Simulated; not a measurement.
# Cu3SbS4, PBE: a self-consistent calculation at fixed positions

Program: an electronic-structure code (development build), plane waves with its own PAW datasets. The cell is strained, with displaced atoms. It was generated, and needn't be a real material.

## Input

Lengths are in Å, energies in eV and positions fractional. Keys for the starting density, mixing and convergence are left out.

```yaml
crystal:
  lattice:
    - [-0.008732, 5.30354, 0.012606]
    - [5.261194, -0.008732, -0.018911]
    - [2.645113, 2.634817, -5.41886]
  atoms:
    - { symbol: Cu, position: [0.518843, 0.517992, 0.967067] }
    - { symbol: Cu, position: [0.733325, 0.295427, 0.464235] }
    - { symbol: Cu, position: [0.295185, 0.719606, 0.491188] }
    - { symbol: Sb, position: [0.955552, 0.973909, 0.976473] }
    - { symbol: S, position: [0.353081, 0.398197, 0.794546] }
    - { symbol: S, position: [0.593758, 0.10648, 0.253827] }
    - { symbol: S, position: [0.949421, 0.911128, 0.70194] }
    - { symbol: S, position: [0.155368, 0.553652, 0.266371] }
kpoints:
  mp_grid: { grid: [4, 4, 4], shift: [0.5, 0.5, 0.0] }
magnetization:
  spin_polarized: false
scf:
  occupations: { method: fermi_dirac }
  lower_state_search: "off"
hamiltonian:
  pseudopotentials: { kind: paw }
  xc: pbe
basis:
  ecutwfc: 420
```

## Result

- Free energy: -29966.4498 eV per cell, -3745.8062 eV per atom (its zero depends on the PAW datasets)
- Energy extrapolated to zero smearing: -29966.4203 eV per cell
- Valence electrons: 96
- k-points at the start of the run: 32
- Spin: not polarised

Electrons near each atom are the smooth valence density's integral over a sphere (radii in Å: Cu 1.40, Sb 1.40, S 1.32). The spheres may overlap, only waves up to 11 Å⁻¹ are summed, and the values aren't ionic charges.

| Atom | Electrons |
|---|---|
| Cu 1 | 19.07 |
| Cu 2 | 18.58 |
| Cu 3 | 19.03 |
| Sb 4 | 13.52 |
| S 5 | 5.73 |
| S 6 | 5.54 |
| S 7 | 5.82 |
| S 8 | 5.43 |

Long-wave Fourier components of the smooth valence density, as its integral over the cell times exp(-iG·r), in electrons:

| h k l | d, Å | Re | Im |
|---|---|---|---|
| 0 0 1 | 5.416 | -5.77 | 0.14 |
| 1 0 0 | 4.772 | -11.7 | 2.43 |
| 1 0 1 | 4.754 | 1.85 | 5.23 |
| 0 1 1 | 4.745 | -3.20 | 1.79 |
| 0 1 0 | 4.719 | -13.8 | 2.61 |
| 1 -1 0 | 3.741 | -2.30 | 4.31 |
| 1 1 1 | 3.729 | -7.11 | 9.17 |
| 1 -1 -1 | 3.090 | 49.6 | -18.3 |
| 1 1 2 | 3.074 | 49.0 | 2.48 |
| 1 1 0 | 3.069 | 51.8 | 6.53 |
| 1 -1 1 | 3.066 | 50.0 | 17.9 |
| 1 0 -1 | 2.991 | -3.75 | 2.83 |
| 0 1 2 | 2.987 | -6.32 | -2.71 |
| 1 0 2 | 2.978 | -14.9 | -1.69 |

This state isn't known to be the ground state.
